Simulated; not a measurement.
# F6Mo2, r2SCAN: a self-consistent calculation at fixed positions

Program: an electronic-structure code (development build), plane waves with its own PAW datasets. The cell is strained, with displaced atoms. It was generated, and needn't be a real material.

## Input

Lengths are in Å, energies in eV and positions fractional. Keys for the starting density, mixing and convergence are left out.

```yaml
crystal:
  lattice:
    - [3.982951, 0.006867, -3.987123]
    - [0.010959, 3.969845, 0.004092]
    - [3.953629, 0.01505, 3.9578]
  atoms:
    - { symbol: F, position: [0.254193, 0.023045, 0.217582] }
    - { symbol: F, position: [0.739892, 0.085806, 0.751529] }
    - { symbol: F, position: [0.025456, 0.436345, 0.002561] }
    - { symbol: F, position: [0.485964, 0.542006, 0.459038] }
    - { symbol: F, position: [0.252181, 0.049, 0.75595] }
    - { symbol: F, position: [0.789518, 0.949191, 0.245601] }
    - { symbol: Mo, position: [0.014759, 0.035141, 0.983599] }
    - { symbol: Mo, position: [0.530384, 0.957702, 0.460629] }
kpoints:
  mp_grid: { grid: [3, 5, 3], shift: [0.0, 0.0, 0.5] }
magnetization:
  spin_polarized: false
scf:
  occupations: { method: fermi_dirac }
  lower_state_search: "off"
hamiltonian:
  pseudopotentials: { kind: paw }
  xc: r2scan
basis:
  ecutwfc: 500
```

## Result

- Free energy: -14788.9451 eV per cell, -1848.6181 eV per atom (its zero depends on the PAW datasets)
- Energy extrapolated to zero smearing: -14788.8017 eV per cell
- Valence electrons: 70
- k-points at the start of the run: 23
- Spin: not polarised

Electrons near each atom are the smooth valence density's integral over a sphere (radii in Å: F 0.96, Mo 1.40). The spheres may overlap, only waves up to 11 Å⁻¹ are summed, and the values aren't ionic charges.

| Atom | Electrons |
|---|---|
| F 1 | 6.84 |
| F 2 | 6.78 |
| F 3 | 7.05 |
| F 4 | 6.95 |
| F 5 | 6.82 |
| F 6 | 6.85 |
| Mo 7 | 14.51 |
| Mo 8 | 13.62 |

Long-wave Fourier components of the smooth valence density, as the integral over the cell of the density times exp(-iG·r), in electrons:

| h k l | d, Å | Re | Im |
|---|---|---|---|
| 1 0 0 | 5.636 | 0.96 | -0.75 |
| 0 0 1 | 5.594 | 2.28 | -3.19 |
| 1 0 -1 | 3.972 | 30.1 | -7.22 |
| 0 1 0 | 3.970 | 30.2 | -4.34 |
| 1 0 1 | 3.968 | 30.6 | -1.42 |
| 1 1 0 | 3.249 | -0.91 | -5.75 |
| 0 1 1 | 3.246 | 8.56 | -8.01 |
| 1 -1 0 | 3.242 | 3.45 | 8.04 |
| 0 1 -1 | 3.229 | -4.77 | -7.47 |
| 2 0 0 | 2.818 | 3.47 | -2.50 |
| 1 1 1 | 2.814 | 3.81 | 0.19 |
| 1 -1 -1 | 2.811 | 3.15 | 1.50 |
| 1 1 -1 | 2.805 | 3.10 | -6.35 |
| 1 -1 1 | 2.799 | 5.48 | -6.01 |

This state isn't known to be the ground state.
